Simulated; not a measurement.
# Cu2La2Se2O2, PBE +U: a self-consistent calculation at fixed positions

Program: an electronic-structure code (development build), plane waves with its own PAW datasets. The cell is strained, with displaced atoms. It was generated, and needn't be a real material.

## Input

Lengths are in Å, energies in eV and positions fractional. Keys for the starting density, mixing and convergence are left out.

```yaml
crystal:
  lattice:
    - [4.251315, -0.014865, -0.206291]
    - [-0.014865, 4.203225, -0.048724]
    - [-0.446223, -0.105394, 8.551252]
  atoms:
    - { symbol: Cu, position: [0.227021, 0.789064, 0.500074] }
    - { symbol: Cu, position: [0.758626, 0.239369, 0.499368] }
    - { symbol: La, position: [0.233426, 0.255528, 0.147136] }
    - { symbol: La, position: [0.758704, 0.727269, 0.853516] }
    - { symbol: Se, position: [0.241195, 0.263808, 0.673852] }
    - { symbol: Se, position: [0.745152, 0.751609, 0.32498] }
    - { symbol: O, position: [0.247079, 0.758727, 0.010383] }
    - { symbol: O, position: [0.732258, 0.26768, 0.000755] }
kpoints:
  mp_grid: { grid: [4, 4, 2], shift: [0.0, 0.0, 0.0] }
magnetization:
  spin_polarized: true
scf:
  occupations: { method: fermi_dirac }
hamiltonian:
  pseudopotentials: { kind: paw }
  xc: pbe
  hubbard:
    projectors: all-electron-ortho-atomic
    sites: [{ species: Cu, l: d, u_eff: 1.55 }]
basis:
  ecutwfc: 420
```

## Result

- Free energy: -37833.7117 eV per cell, -4729.2140 eV per atom (its zero depends on the PAW datasets)
- Energy extrapolated to zero smearing: -37833.7116 eV per cell
- Valence electrons: 104
- k-points at the start of the run: 20
- Spin: collinear, with every site's spin moment under 0.01 μB

Electrons near each atom are the smooth valence density's integral over a sphere (radii in Å: Cu 1.40, La 1.40, Se 1.40, O 0.95). The spheres may overlap, only waves up to 11 Å⁻¹ are summed, and the values aren't ionic charges.

| Atom | Electrons |
|---|---|
| Cu 1 | 18.48 |
| Cu 2 | 18.48 |
| La 3 | 8.20 |
| La 4 | 8.20 |
| Se 5 | 15.13 |
| Se 6 | 15.13 |
| O 7 | 5.66 |
| O 8 | 5.66 |

Long-wave Fourier components of the smooth valence density, as its integral over the cell times exp(-iG·r), in electrons:

| h k l | d, Å | Re | Im |
|---|---|---|---|
| 0 0 1 | 8.518 | -27.3 | -0.56 |
| 0 0 2 | 4.259 | 25.0 | -0.74 |
| 1 0 0 | 4.235 | 4.07 | 0.15 |
| 0 1 0 | 4.202 | 2.68 | -0.45 |
| 1 0 -1 | 3.954 | -16.3 | -0.79 |
| 0 1 -1 | 3.806 | -18.9 | 2.07 |
| 0 1 1 | 3.732 | 8.11 | -1.06 |
| 1 0 1 | 3.648 | 9.77 | 0.65 |
| 1 0 -2 | 3.166 | 29.7 | 1.05 |
| 0 1 -2 | 3.029 | 29.9 | -0.95 |
| 1 -1 0 | 2.996 | -7.38 | -3.38 |
| 1 1 0 | 2.970 | 8.51 | -1.95 |
| 0 1 2 | 2.955 | -19.4 | -0.09 |
| 1 1 -1 | 2.884 | -14.1 | 0.99 |

This state isn't known to be the ground state.
